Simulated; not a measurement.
# ReO6Sr2Zn, LDA: a self-consistent calculation at fixed positions

Program: an electronic-structure code (development build), plane waves with its own PAW datasets. The cell is strained, with displaced atoms. It was generated, and needn't be a real material.

## Input

Lengths are in Å, energies in eV and positions fractional. Keys for the starting density, mixing and convergence are left out.

```yaml
crystal:
  lattice:
    - [0.057456, 5.448598, 0.018493]
    - [5.386778, 0.057456, -0.013899]
    - [2.732089, 2.739758, -3.870571]
  atoms:
    - { symbol: Re, position: [0.519746, 0.502413, 0.99008] }
    - { symbol: O, position: [0.252721, 0.225248, 0.492909] }
    - { symbol: O, position: [0.735108, 0.733534, 0.537181] }
    - { symbol: O, position: [0.218555, 0.308193, 0.018236] }
    - { symbol: O, position: [0.298444, 0.802456, 0.978775] }
    - { symbol: O, position: [0.803501, 0.703802, 0.940327] }
    - { symbol: O, position: [0.687729, 0.240857, 0.999816] }
    - { symbol: Sr, position: [0.762077, 0.241542, 0.485871] }
    - { symbol: Sr, position: [0.22487, 0.727693, 0.514136] }
    - { symbol: Zn, position: [0.014667, 0.01535, 0.988206] }
kpoints:
  mp_grid: { grid: [4, 4, 5], shift: [0.0, 0.0, 0.5] }
magnetization:
  spin_polarized: false
scf:
  occupations: { method: fermi_dirac, width: 0.0322 }
  lower_state_search: "off"
hamiltonian:
  pseudopotentials: { kind: paw }
  xc: lda
basis:
  ecutwfc: 420
```

## Result

- Free energy: -24079.2240 eV per cell, -2407.9224 eV per atom (its zero depends on the PAW datasets)
- Energy extrapolated to zero smearing: -24079.2124 eV per cell
- Valence electrons: 83
- k-points at the start of the run: 42
- Spin: not polarised

Electrons near each atom are the smooth valence density's integral over a sphere (radii in Å: Re 1.40, O 0.95, Sr 1.40, Zn 1.40). The spheres may overlap, only waves up to 11 Å⁻¹ are summed, and the values aren't ionic charges.

| Atom | Electrons |
|---|---|
| Re 1 | 16.30 |
| O 2 | 5.75 |
| O 3 | 5.87 |
| O 4 | 5.81 |
| O 5 | 5.75 |
| O 6 | 5.91 |
| O 7 | 5.98 |
| Sr 8 | 8.16 |
| Sr 9 | 8.21 |
| Zn 10 | 12.00 |

Long-wave Fourier components of the smooth valence density, as its integral over the cell times exp(-iG·r), in electrons:

| h k l | d, Å | Re | Im |
|---|---|---|---|
| 1 0 0 | 4.470 | -0.76 | -0.08 |
| 1 0 1 | 4.441 | -4.91 | 0.12 |
| 0 1 1 | 4.433 | -7.71 | -1.39 |
| 0 1 0 | 4.411 | -2.65 | -0.93 |
| 0 0 1 | 3.873 | 17.2 | 4.25 |
| 1 1 1 | 3.871 | 16.8 | -3.25 |
| 1 -1 0 | 3.790 | 15.9 | -3.33 |
| 1 1 0 | 2.740 | 13.6 | -2.59 |
| 1 1 2 | 2.736 | 15.8 | 0.08 |
| 2 0 1 | 2.724 | 16.8 | -2.68 |
| 1 -1 -1 | 2.720 | 12.3 | -4.10 |
| 1 -1 1 | 2.697 | 14.7 | 0.12 |
| 0 2 1 | 2.693 | 18.1 | 3.54 |
| 2 1 1 | 2.340 | -4.64 | -0.50 |

This state isn't known to be the ground state.
